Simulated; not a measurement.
# Ni2B2, a composed functional: a self-consistent calculation at fixed positions

Program: an electronic-structure code (development build), plane waves with its own PAW datasets. The cell is strained, with displaced atoms. It was generated, and needn't be a real material.

## Input

Lengths are in Å, energies in eV and positions fractional. Keys for the starting density, mixing and convergence are left out.

```yaml
crystal:
  lattice:
    - [3.02452, -0.032836, -0.003951]
    - [1.553774, -3.809154, 0.030955]
    - [0.004007, 0.026412, -3.101791]
  atoms:
    - { symbol: Ni, position: [0.151125, 0.679691, 0.772714] }
    - { symbol: Ni, position: [0.864865, 0.290572, 0.27394] }
    - { symbol: B, position: [0.442205, 0.122774, 0.774476] }
    - { symbol: B, position: [0.523608, 0.913784, 0.267525] }
kpoints:
  mp_grid: { grid: [6, 5, 6], shift: [0.0, 0.5, 0.0] }
magnetization:
  spin_polarized: false
scf:
  occupations: { method: fermi_dirac, width: 0.1041 }
  lower_state_search: "off"
hamiltonian:
  pseudopotentials: { kind: paw }
  xc: { exchange: { slater: 0.24, rpbe: 0.76 }, correlation: pbesol }
basis:
  ecutwfc: 420
```

## Result

- Free energy: -11961.1102 eV per cell, -2990.2776 eV per atom (its zero depends on the PAW datasets)
- Energy extrapolated to zero smearing: -11961.0800 eV per cell
- Valence electrons: 42
- k-points at the start of the run: 92
- Spin: not polarised

Electrons near each atom are the smooth valence density's integral over a sphere (radii in Å: Ni 1.38, B 1.15). The spheres may overlap, only waves up to 11 Å⁻¹ are summed, and the values aren't ionic charges.

| Atom | Electrons |
|---|---|
| Ni 1 | 17.91 |
| Ni 2 | 18.09 |
| B 3 | 3.18 |
| B 4 | 3.17 |

Long-wave Fourier components of the smooth valence density, as the integral over the cell of the density times exp(-iG·r), in electrons:

| h k l | d, Å | Re | Im |
|---|---|---|---|
| 0 1 0 | 3.792 | -7.29 | -1.30 |
| 0 0 1 | 3.101 | -0.04 | 0.01 |
| 1 1 0 | 2.830 | 11.5 | 0.62 |
| 1 0 0 | 2.788 | 14.0 | -1.10 |
| 0 1 -1 | 2.421 | 21.0 | 5.41 |
| 0 1 1 | 2.381 | -21.3 | 0.89 |
| 1 1 -1 | 2.095 | 18.5 | 3.54 |
| 1 1 1 | 2.087 | -18.8 | 1.96 |
| 1 0 1 | 2.083 | 16.8 | -3.32 |
| 1 0 -1 | 2.064 | -17.0 | -1.66 |
| 1 2 0 | 1.961 | -20.5 | -2.68 |
| 1 -1 0 | 1.919 | -19.5 | 2.61 |
| 0 2 0 | 1.896 | -14.8 | -2.94 |
| 1 2 -1 | 1.666 | 3.73 | 1.00 |

This state isn't known to be the ground state. Spin polarisation was switched off, and a magnetic state may lie much lower.
